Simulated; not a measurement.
# OH2, revPBE0: a self-consistent calculation at fixed positions

Program: an electronic-structure code (development build), plane waves with its own PAW datasets. The system is an isolated atom, molecule or cluster in a periodic box.

## Input

Lengths are in Å, energies in eV and positions fractional. Keys for the starting density, mixing and convergence are left out.

```yaml
crystal:
  lattice:
    - [9.46633, 0.0, 0.0]
    - [0.0, 8.576177, 0.0]
    - [0.0, 0.0, 9.636802]
  atoms:
    - { symbol: O, position: [0.530073901, 0.495844791, 0.537419645] }
    - { symbol: H, position: [0.44578386, 0.492053396, 0.562101909] }
    - { symbol: H, position: [0.55421614, 0.507946604, 0.437898091] }
kpoints:
  mp_grid: { grid: [1, 1, 1], shift: [0, 0, 0] }
magnetization:
  spin_polarized: false
scf:
  occupations: { method: gaussian, width: 0.0241 }
hamiltonian:
  pseudopotentials: { kind: paw }
  xc: revpbe0
basis:
  ecutwfc: 420
```

## Result

- Free energy: -599.7211 eV per cell, -199.9070 eV per atom (its zero depends on the PAW datasets)
- Valence electrons: 8
- k-points at the start of the run: 1
- Spin: not polarised

Electrons near each atom are the smooth valence density's integral over a sphere (radii in Å: O 0.95, H 0.66). The spheres may overlap, only waves up to 11 Å⁻¹ are summed, and the values aren't ionic charges.

| Atom | Electrons |
|---|---|
| O 1 | 6.11 |
| H 2 | 1.48 |
| H 3 | 0.98 |

Long-wave Fourier components of the smooth valence density, as its integral over the cell times exp(-iG·r), in electrons:

| h k l | d, Å | Re | Im |
|---|---|---|---|
| 0 0 1 | 9.637 | -7.45 | 1.50 |
| 1 0 0 | 9.466 | -7.52 | 1.22 |
| 0 1 0 | 8.576 | -7.59 | -0.17 |
| 1 0 1 | 6.753 | 6.84 | -2.55 |
| 1 0 -1 | 6.753 | 7.16 | 0.28 |
| 0 1 1 | 6.407 | 7.12 | -1.27 |
| 0 1 -1 | 6.407 | 7.02 | 1.59 |
| 1 1 0 | 6.356 | 7.16 | -1.00 |
| 1 -1 0 | 6.356 | 7.12 | -1.31 |
| 1 1 1 | 5.306 | -6.57 | 2.28 |
| 1 1 -1 | 5.306 | -6.78 | -0.43 |
| 1 -1 1 | 5.306 | -6.44 | 2.57 |
| 1 -1 -1 | 5.306 | -6.84 | -0.12 |
| 0 0 2 | 4.818 | 6.00 | -2.62 |

This state isn't known to be the ground state.
